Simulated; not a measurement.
# YbP, LDA: a self-consistent calculation at fixed positions

Program: an electronic-structure code (development build), plane waves with its own PAW datasets. The cell is a crystal's, with a point defect. It was generated, and needn't be a real material.

## Input

Lengths are in Å, energies in eV and positions fractional. Keys for the starting density, mixing and convergence are left out.

```yaml
crystal:
  lattice:
    - [-0.008232, 2.778363, 2.781874]
    - [2.753859, 0.004331, 2.769311]
    - [2.757884, 2.769824, 0.000307]
  atoms:
    - { symbol: Yb, position: [0.914408, 0.11842, 0.945697] }
    - { symbol: P, position: [0.40891, 0.498708, 0.522592] }
kpoints:
  mp_grid: { grid: [6, 6, 6], shift: [0.0, 0.5, 0.0] }
magnetization:
  spin_polarized: false
scf:
  occupations: { method: fermi_dirac }
  lower_state_search: "off"
hamiltonian:
  pseudopotentials: { kind: paw }
  xc: lda
basis:
  ecutwfc: 420
```

## Result

- Free energy: -14288.7542 eV per cell, -7144.3771 eV per atom (its zero depends on the PAW datasets)
- Energy extrapolated to zero smearing: -14288.6873 eV per cell
- Valence electrons: 29
- k-points at the start of the run: 108
- Spin: not polarised

Electrons near each atom are the smooth valence density's integral over a sphere (radii in Å: Yb 1.40, P 1.39). The spheres may overlap, only waves up to 11 Å⁻¹ are summed, and the values aren't ionic charges.

| Atom | Electrons |
|---|---|
| Yb 1 | 22.22 |
| P 2 | 4.67 |

Long-wave Fourier components of the smooth valence density, as its integral over the cell times exp(-iG·r), in electrons:

| h k l | d, Å | Re | Im |
|---|---|---|---|
| 1 0 0 | 3.209 | 12.9 | 7.58 |
| 1 1 1 | 3.196 | 15.0 | 1.38 |
| 0 0 1 | 3.196 | 13.9 | 6.02 |
| 0 1 0 | 3.189 | 10.4 | -11.6 |
| 1 1 0 | 2.775 | 16.5 | -2.32 |
| 1 0 1 | 2.772 | 11.3 | 12.6 |
| 0 1 1 | 2.760 | 15.8 | -6.28 |
| 2 1 1 | 1.966 | 9.18 | 7.43 |
| 1 0 -1 | 1.961 | 11.5 | 2.43 |
| 1 -1 0 | 1.957 | 3.51 | 11.2 |
| 0 1 -1 | 1.957 | 5.64 | -10.1 |
| 1 1 2 | 1.954 | 10.5 | 5.35 |
| 1 2 1 | 1.953 | 9.66 | -6.46 |
| 2 1 0 | 1.677 | 9.03 | 3.20 |

This state isn't known to be the ground state.
